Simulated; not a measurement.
# Si2Ag2GdMn2Cl4, r2SCAN: a self-consistent calculation at fixed positions

Program: an electronic-structure code (development build), plane waves with its own PAW datasets. The cell is a stack of two films. It was generated, and needn't be a real material.

## Input

Lengths are in Å, energies in eV and positions fractional. Keys for the starting density, mixing and convergence are left out.

```yaml
crystal:
  lattice:
    - [3.99314, -0.042609, -0.053953]
    - [1.122448, -6.070087, -0.023584]
    - [-0.135236, 0.01529, 9.845762]
  atoms:
    - { symbol: Si, position: [0.851818, 0.369023, 0.098992] }
    - { symbol: Si, position: [0.045005, 0.947567, 0.199542] }
    - { symbol: Ag, position: [0.236393, 0.602107, 0.051359] }
    - { symbol: Ag, position: [0.658284, 0.728152, 0.24747] }
    - { symbol: Gd, position: [0.389416, 0.305849, 0.356039] }
    - { symbol: Mn, position: [0.42832, 0.89283, 0.479991] }
    - { symbol: Mn, position: [0.922695, 0.70121, 0.776745] }
    - { symbol: Cl, position: [0.427453, 0.546204, 0.625094] }
    - { symbol: Cl, position: [0.931274, 0.358184, 0.934165] }
    - { symbol: Cl, position: [0.942551, 0.037676, 0.621376] }
    - { symbol: Cl, position: [0.447415, 0.857134, 0.924375] }
kpoints:
  mp_grid: { grid: [5, 3, 2], shift: [0.5, 0.0, 0.5] }
magnetization:
  spin_polarized: false
scf:
  occupations: { method: fermi_dirac }
  lower_state_search: standard
hamiltonian:
  pseudopotentials: { kind: paw }
  xc: r2scan
basis:
  ecutwfc: 500
```

## Result

- Free energy: -37960.9861 eV per cell, -3450.9987 eV per atom (its zero depends on the PAW datasets)
- Energy extrapolated to zero smearing: -37960.8076 eV per cell
- Valence electrons: 122
- k-points at the start of the run: 15
- Spin: not polarised

Electrons near each atom are the smooth valence density's integral over a sphere (radii in Å: Si 1.40, Ag 1.40, Gd 1.40, Mn 1.40, Cl 1.28). The spheres may overlap, only waves up to 11 Å⁻¹ are summed, and the values aren't ionic charges.

| Atom | Electrons |
|---|---|
| Si 1 | 4.69 |
| Si 2 | 3.27 |
| Ag 3 | 18.48 |
| Ag 4 | 18.35 |
| Gd 5 | 15.80 |
| Mn 6 | 14.10 |
| Mn 7 | 14.01 |
| Cl 8 | 6.22 |
| Cl 9 | 6.76 |
| Cl 10 | 6.20 |
| Cl 11 | 6.31 |

Long-wave Fourier components of the smooth valence density, as its integral over the cell times exp(-iG·r), in electrons:

| h k l | d, Å | Re | Im |
|---|---|---|---|
| 0 0 1 | 9.843 | 1.64 | -15.5 |
| 0 1 0 | 6.058 | -13.7 | 33.1 |
| 0 1 -1 | 5.165 | -17.7 | 6.38 |
| 0 1 1 | 5.153 | -24.3 | 14.4 |
| 0 0 2 | 4.921 | -0.69 | 4.68 |
| 1 0 0 | 3.918 | -14.0 | -9.13 |
| 0 1 -2 | 3.825 | -6.23 | -14.0 |
| 0 1 2 | 3.815 | 14.6 | -4.70 |
| 1 0 -1 | 3.673 | 23.9 | -24.7 |
| 1 1 0 | 3.623 | -12.5 | 3.34 |
| 1 0 1 | 3.608 | 15.6 | 22.6 |
| 1 1 -1 | 3.429 | 9.21 | -0.71 |
| 1 1 1 | 3.372 | 1.36 | 13.6 |
| 0 0 3 | 3.281 | 7.55 | -3.27 |

This state isn't known to be the ground state.
